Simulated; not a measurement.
# Ho2Au4, PBE: a self-consistent calculation at fixed positions

Program: an electronic-structure code (development build), plane waves with its own PAW datasets. The cell is strained, with displaced atoms. It was generated, and needn't be a real material.

## Input

Lengths are in Å, energies in eV and positions fractional. Keys for the starting density, mixing and convergence are left out.

```yaml
crystal:
  lattice:
    - [-1.8786, 5.749681, 4.524414]
    - [3.750991, -0.032415, 0.037437]
    - [1.813771, 1.833406, -4.448487]
  atoms:
    - { symbol: Ho, position: [0.003081, 0.001315, 0.995779] }
    - { symbol: Ho, position: [0.498682, 0.973606, 0.504702] }
    - { symbol: Au, position: [0.168285, 0.33519, 0.495066] }
    - { symbol: Au, position: [0.673254, 0.348135, 0.990562] }
    - { symbol: Au, position: [0.325453, 0.659483, 0.009415] }
    - { symbol: Au, position: [0.837947, 0.664797, 0.517586] }
kpoints:
  mp_grid: { grid: [3, 5, 4], shift: [0.0, 0.5, 0.5] }
magnetization:
  spin_polarized: false
scf:
  occupations: { method: fermi_dirac }
  lower_state_search: "off"
hamiltonian:
  pseudopotentials: { kind: paw }
  xc: pbe
basis:
  ecutwfc: 420
```

## Result

- Free energy: -75235.7844 eV per cell, -12539.2974 eV per atom (its zero depends on the PAW datasets)
- Energy extrapolated to zero smearing: -75235.0593 eV per cell
- Valence electrons: 118
- k-points at the start of the run: 30
- Spin: not polarised

Electrons near each atom are the smooth valence density's integral over a sphere (radii in Å: Ho 1.40, Au 1.40). The spheres may overlap, only waves up to 11 Å⁻¹ are summed, and the values aren't ionic charges.

| Atom | Electrons |
|---|---|
| Ho 1 | 19.01 |
| Ho 2 | 18.98 |
| Au 3 | 17.87 |
| Au 4 | 17.85 |
| Au 5 | 17.87 |
| Au 6 | 17.86 |

Long-wave Fourier components of the smooth valence density, as its integral over the cell times exp(-iG·r), in electrons:

| h k l | d, Å | Re | Im |
|---|---|---|---|
| 1 0 0 | 7.035 | 1.66 | -0.94 |
| 0 0 1 | 4.649 | 0.06 | 2.18 |
| 1 0 -1 | 4.485 | 7.68 | -0.46 |
| 2 0 0 | 3.518 | 1.77 | 0.05 |
| 0 1 0 | 3.485 | 1.37 | 2.70 |
| 1 0 1 | 3.466 | 1.29 | 0.63 |
| 1 -1 -1 | 3.435 | 1.35 | -3.13 |
| 1 -1 0 | 3.332 | 0.25 | 1.53 |
| 2 0 -1 | 3.269 | -2.01 | -1.72 |
| 0 1 1 | 3.266 | -1.39 | -1.83 |
| 1 1 0 | 2.949 | 0.04 | -2.71 |
| 2 -1 -1 | 2.934 | 0.00 | 1.55 |
| 2 -1 0 | 2.689 | 67.0 | -2.39 |
| 1 1 1 | 2.643 | 65.8 | 0.13 |

This state isn't known to be the ground state.
